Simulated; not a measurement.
# F10As2, PBE: a self-consistent calculation at fixed positions

Program: an electronic-structure code (development build), plane waves with its own PAW datasets. The cell is strained, with displaced atoms. It was generated, and needn't be a real material.

## Input

Lengths are in Å, energies in eV and positions fractional. Keys for the starting density, mixing and convergence are left out.

```yaml
crystal:
  lattice:
    - [2.819477, 5.052652, -0.003214]
    - [-2.90864, 5.10413, 0.024204]
    - [-0.030473, 0.013468, 6.577224]
  atoms:
    - { symbol: F, position: [0.365041, 0.299944, 0.966445] }
    - { symbol: F, position: [0.67562, 0.639608, 0.49284] }
    - { symbol: F, position: [0.343723, 0.334908, 0.515631] }
    - { symbol: F, position: [0.679409, 0.664081, 0.020699] }
    - { symbol: F, position: [0.186474, 0.163658, 0.23366] }
    - { symbol: F, position: [0.82504, 0.346822, 0.76335] }
    - { symbol: F, position: [0.679811, 0.133027, 0.240762] }
    - { symbol: F, position: [0.817574, 0.817776, 0.754209] }
    - { symbol: F, position: [0.169822, 0.671894, 0.254222] }
    - { symbol: F, position: [0.337076, 0.815387, 0.734603] }
    - { symbol: As, position: [0.337743, 0.354885, 0.25083] }
    - { symbol: As, position: [0.678115, 0.648554, 0.742567] }
kpoints:
  mp_grid: { grid: [4, 4, 3], shift: [0.5, 0.0, 0.5] }
magnetization:
  spin_polarized: false
scf:
  occupations: { method: fermi_dirac }
  lower_state_search: "off"
hamiltonian:
  pseudopotentials: { kind: paw }
  xc: pbe
basis:
  ecutwfc: 420
```

## Result

- Free energy: -17790.6028 eV per cell, -1482.5502 eV per atom (its zero depends on the PAW datasets)
- Energy extrapolated to zero smearing: -17790.6028 eV per cell
- Valence electrons: 100
- k-points at the start of the run: 24
- Spin: not polarised

Electrons near each atom are the smooth valence density's integral over a sphere (radii in Å: F 0.96, As 1.40). The spheres may overlap, only waves up to 11 Å⁻¹ are summed, and the values aren't ionic charges.

| Atom | Electrons |
|---|---|
| F 1 | 6.65 |
| F 2 | 6.84 |
| F 3 | 6.73 |
| F 4 | 6.71 |
| F 5 | 6.70 |
| F 6 | 6.95 |
| F 7 | 6.72 |
| F 8 | 6.88 |
| F 9 | 6.82 |
| F 10 | 6.76 |
| As 11 | 16.89 |
| As 12 | 18.86 |

Long-wave Fourier components of the smooth valence density, as the integral over the cell of the density times exp(-iG·r), in electrons:

| h k l | d, Å | Re | Im |
|---|---|---|---|
| 0 0 1 | 6.577 | 0.27 | 0.88 |
| 1 1 0 | 5.078 | -17.6 | 0.61 |
| 0 1 0 | 5.027 | -21.2 | 0.80 |
| 1 0 0 | 4.951 | -20.1 | 2.34 |
| 1 1 1 | 4.027 | 27.7 | -0.82 |
| 0 1 1 | 4.014 | -23.3 | -4.91 |
| 1 1 -1 | 4.011 | -31.0 | 1.72 |
| 0 1 -1 | 3.974 | 28.2 | 0.78 |
| 1 0 -1 | 3.967 | 28.6 | 1.50 |
| 1 0 1 | 3.944 | -27.7 | 0.86 |
| 0 0 2 | 3.288 | -31.7 | -1.93 |
| 1 2 0 | 2.937 | 29.0 | 3.48 |
| 2 1 0 | 2.892 | 29.7 | -5.53 |
| 1 -1 0 | 2.864 | 28.9 | -4.09 |

This state isn't known to be the ground state.
